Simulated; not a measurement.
# PrS2Rb, PBE: a self-consistent calculation at fixed positions

Program: an electronic-structure code (development build), plane waves with its own PAW datasets. The cell is strained, with displaced atoms. It was generated, and needn't be a real material.

## Input

Lengths are in Å, energies in eV and positions fractional. Keys for the starting density, mixing and convergence are left out.

```yaml
crystal:
  lattice:
    - [4.093512, -0.005577, -0.067207]
    - [-2.051586, 3.685011, 0.103203]
    - [-2.169888, 1.375513, 7.670698]
  atoms:
    - { symbol: Pr, position: [0.564107, 0.583745, 0.503477] }
    - { symbol: S, position: [0.177004, 0.751917, 0.664491] }
    - { symbol: S, position: [0.736869, 0.232328, 0.293228] }
    - { symbol: Rb, position: [0.914185, 0.013629, 0.985048] }
kpoints:
  mp_grid: { grid: [5, 5, 3], shift: [0.0, 0.5, 0.5] }
magnetization:
  spin_polarized: false
scf:
  occupations: { method: fermi_dirac }
  lower_state_search: "off"
hamiltonian:
  pseudopotentials: { kind: paw }
  xc: pbe
basis:
  ecutwfc: 420
```

## Result

- Free energy: -12011.7173 eV per cell, -3002.9293 eV per atom (its zero depends on the PAW datasets)
- Energy extrapolated to zero smearing: -12011.4773 eV per cell
- Valence electrons: 34
- k-points at the start of the run: 38
- Spin: not polarised

Electrons near each atom are the smooth valence density's integral over a sphere (radii in Å: Pr 1.40, S 1.32, Rb 1.40). The spheres may overlap, only waves up to 11 Å⁻¹ are summed, and the values aren't ionic charges.

| Atom | Electrons |
|---|---|
| Pr 1 | 10.61 |
| S 2 | 5.56 |
| S 3 | 5.35 |
| Rb 4 | 7.47 |

Long-wave Fourier components of the smooth valence density, as its integral over the cell times exp(-iG·r), in electrons:

| h k l | d, Å | Re | Im |
|---|---|---|---|
| 0 0 1 | 7.607 | -7.68 | 0.34 |
| 0 0 2 | 3.803 | 7.63 | -0.72 |
| 0 1 0 | 3.612 | -0.51 | 3.14 |
| 1 -1 -1 | 3.561 | -1.39 | 1.66 |
| 0 1 1 | 3.542 | 4.50 | -4.79 |
| 1 0 0 | 3.525 | -0.69 | 5.65 |
| 1 0 -1 | 3.420 | 4.17 | -1.32 |
| 1 -1 0 | 3.370 | 4.25 | 2.24 |
| 1 -1 -2 | 3.098 | 14.6 | 2.60 |
| 0 1 -1 | 3.041 | 14.2 | -3.92 |
| 1 0 1 | 3.015 | 12.6 | 1.97 |
| 0 1 2 | 2.920 | 2.75 | 4.48 |
| 1 0 -2 | 2.827 | 1.55 | 3.23 |
| 1 -1 1 | 2.755 | 0.47 | 2.91 |

This state isn't known to be the ground state.
